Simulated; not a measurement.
# La2Se6Yb2, r2SCAN: a self-consistent calculation at fixed positions

Program: an electronic-structure code (development build), plane waves with its own PAW datasets. The cell matches entry 1532898 of the Crystallography Open Database, at 1.048 times its volume per atom.

## Input

Lengths are in Å, energies in eV and positions fractional. Keys for the starting density, mixing and convergence are left out.

```yaml
crystal:
  lattice:
    - [4.125474, 0.0, 0.0]
    - [2.062737, -6.649961, 0.0]
    - [0.0, 0.0, -10.088194]
  atoms:
    - { symbol: La, position: [0.74759, 0.50482, 0.75] }
    - { symbol: La, position: [0.25241, 0.49518, 0.25] }
    - { symbol: Se, position: [0.0831, 0.8338, 0.75] }
    - { symbol: Se, position: [0.9169, 0.1662, 0.25] }
    - { symbol: Yb, position: [0.0, 0.0, 0.0] }
    - { symbol: Yb, position: [0.0, 0.0, 0.5] }
    - { symbol: Se, position: [0.35719, 0.28562, 0.9393] }
    - { symbol: Se, position: [0.64281, 0.71438, 0.4393] }
    - { symbol: Se, position: [0.64281, 0.71438, 0.0607] }
    - { symbol: Se, position: [0.35719, 0.28562, 0.5607] }
kpoints:
  mp_grid: { grid: [5, 3, 2], shift: [0.5, 0.5, 0.0] }
magnetization:
  spin_polarized: false
scf:
  occupations: { method: gaussian, width: 0.0162 }
  lower_state_search: standard
hamiltonian:
  pseudopotentials: { kind: paw }
  xc: r2scan
basis:
  ecutwfc: 500
```

## Result

- Free energy: -73030.5900 eV per cell, -7303.0590 eV per atom (its zero depends on the PAW datasets)
- Energy extrapolated to zero smearing: -73030.5897 eV per cell
- Valence electrons: 166
- k-points at the start of the run: 16
- Spin: not polarised

Electrons near each atom are the smooth valence density's integral over a sphere (radii in Å: La 1.40, Se 1.40, Yb 1.40). The spheres may overlap, only waves up to 11 Å⁻¹ are summed, and the values aren't ionic charges.

| Atom | Electrons |
|---|---|
| La 1 | 8.09 |
| La 2 | 8.09 |
| Se 3 | 15.18 |
| Se 4 | 15.18 |
| Yb 5 | 21.98 |
| Yb 6 | 21.98 |
| Se 7 | 15.08 |
| Se 8 | 15.08 |
| Se 9 | 15.08 |
| Se 10 | 15.08 |

Long-wave Fourier components of the smooth valence density, as the integral over the cell of the density times exp(-iG·r), in electrons:

| h k l | d, Å | Re | Im |
|---|---|---|---|
| 0 1 0 | 6.650 | 28.2 | 0.00 |
| 0 1 1 | 5.552 | -4.47 | 0.00 |
| 0 1 -1 | 5.552 | 4.47 | 0.00 |
| 0 0 2 | 5.044 | 38.6 | 0.00 |
| 0 1 2 | 4.019 | 28.3 | 0.00 |
| 0 1 -2 | 4.019 | 28.3 | 0.00 |
| 1 0 0 | 3.940 | 27.5 | 0.00 |
| 1 1 0 | 3.940 | 27.5 | 0.00 |
| 1 0 1 | 3.670 | 16.1 | 0.00 |
| 1 0 -1 | 3.670 | -16.1 | 0.00 |
| 1 1 1 | 3.670 | -16.1 | 0.00 |
| 1 1 -1 | 3.670 | 16.1 | 0.00 |
| 0 2 0 | 3.325 | -9.67 | 0.00 |
| 0 2 1 | 3.158 | -26.4 | 0.00 |

This state isn't known to be the ground state.
